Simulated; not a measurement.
# Hf12Si12Ni8, a composed functional: a self-consistent calculation at fixed positions

Program: an electronic-structure code (development build), plane waves with its own PAW datasets. The cell is a slab in vacuum. It was generated, and needn't be a real material.

## Input

Lengths are in Å, energies in eV and positions fractional. Keys for the starting density, mixing and convergence are left out.

```yaml
crystal:
  lattice:
    - [3.872456, 0.0, 0.0]
    - [-0.103653, -13.185324, 0.0]
    - [0.0, 0.0, 26.70535161]
  atoms:
    - { symbol: Hf, position: [0.240019, 0.769486, 0.36244618] }
    - { symbol: Hf, position: [0.825176, 0.744037, 0.53930557] }
    - { symbol: Hf, position: [0.298946, 0.256379, 0.45881818] }
    - { symbol: Hf, position: [0.736913, 0.246209, 0.64232036] }
    - { symbol: Si, position: [0.340855, 0.740262, 0.46913096] }
    - { symbol: Si, position: [0.792352, 0.743175, 0.65818846] }
    - { symbol: Si, position: [0.272291, 0.24294, 0.33677767] }
    - { symbol: Si, position: [0.77837, 0.233453, 0.54439224] }
    - { symbol: Si, position: [0.273988, 0.973432, 0.37365418] }
    - { symbol: Si, position: [0.710296, 0.954563, 0.5609658] }
    - { symbol: Si, position: [0.24769, 0.467242, 0.45877115] }
    - { symbol: Si, position: [0.769731, 0.454546, 0.63189949] }
    - { symbol: Si, position: [0.210514, 0.04674, 0.45079502] }
    - { symbol: Si, position: [0.751726, 0.050639, 0.63647543] }
    - { symbol: Si, position: [0.289057, 0.527869, 0.36020442] }
    - { symbol: Si, position: [0.760063, 0.537542, 0.56191382] }
    - { symbol: Ni, position: [0.710902, 0.922591, 0.33549466] }
    - { symbol: Ni, position: [0.249105, 0.899481, 0.51626415] }
    - { symbol: Ni, position: [0.738111, 0.426998, 0.49945709] }
    - { symbol: Ni, position: [0.337371, 0.414192, 0.67312421] }
    - { symbol: Ni, position: [0.787703, 0.090639, 0.49727803] }
    - { symbol: Ni, position: [0.273226, 0.098714, 0.68171174] }
    - { symbol: Ni, position: [0.705336, 0.590242, 0.31828826] }
    - { symbol: Ni, position: [0.298557, 0.568439, 0.52111319] }
    - { symbol: Hf, position: [0.717575, 0.858951, 0.44061012] }
    - { symbol: Hf, position: [0.299171, 0.889474, 0.62709005] }
    - { symbol: Hf, position: [0.719793, 0.405329, 0.38001727] }
    - { symbol: Hf, position: [0.214842, 0.390006, 0.57915075] }
    - { symbol: Hf, position: [0.781172, 0.13539, 0.37349329] }
    - { symbol: Hf, position: [0.297491, 0.127125, 0.57451045] }
    - { symbol: Hf, position: [0.779756, 0.628322, 0.42194827] }
    - { symbol: Hf, position: [0.3288, 0.613522, 0.62729549] }
kpoints:
  mp_grid: { grid: [5, 2, 1], shift: [0.5, 0.0, 0.0] }
magnetization:
  spin_polarized: false
scf:
  occupations: { method: fermi_dirac }
  lower_state_search: "off"
hamiltonian:
  pseudopotentials: { kind: paw }
  xc:
    exchange: { pbe: { weight: 1.0, kappa: 0.477, mu: 0.1927 } }
    correlation: lyp
efield:
  axis: 3
  dipole_correction: true
basis:
  ecutwfc: 420
```

## Result

- Free energy: -242065.6076 eV per cell, -7564.5502 eV per atom (its zero depends on the PAW datasets)
- Energy extrapolated to zero smearing: -242065.2093 eV per cell
- Valence electrons: 504
- k-points at the start of the run: 6
- Spin: not polarised

Electrons near each atom are the smooth valence density's integral over a sphere (radii in Å: Hf 1.40, Si 1.40, Ni 1.38). The spheres may overlap, only waves up to 11 Å⁻¹ are summed, and the values aren't ionic charges.

| Atom | Electrons |
|---|---|
| Hf 1 | 23.91 |
| Hf 2 | 23.98 |
| Hf 3 | 23.81 |
| Hf 4 | 24.05 |
| Si 5 | 4.00 |
| Si 6 | 3.25 |
| Si 7 | 3.23 |
| Si 8 | 3.81 |
| Si 9 | 3.85 |
| Si 10 | 3.78 |
| Si 11 | 3.80 |
| Si 12 | 4.32 |
| Si 13 | 3.71 |
| Si 14 | 3.79 |
| Si 15 | 3.81 |
| Si 16 | 4.28 |
| Ni 17 | 17.68 |
| Ni 18 | 17.89 |
| Ni 19 | 18.01 |
| Ni 20 | 17.76 |
| Ni 21 | 17.98 |
| Ni 22 | 17.48 |
| Ni 23 | 17.51 |
| Ni 24 | 18.16 |
| Hf 25 | 24.21 |
| Hf 26 | 23.92 |
| Hf 27 | 23.99 |
| Hf 28 | 24.25 |
| Hf 29 | 23.93 |
| Hf 30 | 24.22 |
| Hf 31 | 24.02 |
| Hf 32 | 24.00 |

Long-wave Fourier components of the smooth valence density, as the integral over the cell of the density times exp(-iG·r), in electrons:

| h k l | d, Å | Re | Im |
|---|---|---|---|
| 0 0 1 | 26.705 | -390 | 8.88 |
| 0 0 2 | 13.353 | 138 | -11.0 |
| 0 1 0 | 13.185 | -8.44 | 0.96 |
| 0 1 1 | 11.823 | 45.2 | -2.62 |
| 0 1 -1 | 11.823 | -31.9 | -4.00 |
| 0 1 2 | 9.382 | -41.0 | 9.94 |
| 0 1 -2 | 9.382 | 35.4 | 4.90 |
| 0 0 3 | 8.902 | 64.0 | 7.27 |
| 0 1 3 | 7.378 | 1.87 | -13.8 |
| 0 1 -3 | 7.378 | -3.51 | -2.57 |
| 0 0 4 | 6.676 | -103 | -4.43 |
| 0 2 0 | 6.593 | -9.09 | -0.82 |
| 0 2 1 | 6.401 | 12.7 | 0.30 |
| 0 2 -1 | 6.401 | 11.4 | -7.54 |

This state isn't known to be the ground state. Spin polarisation was switched off, and a magnetic state may lie much lower.
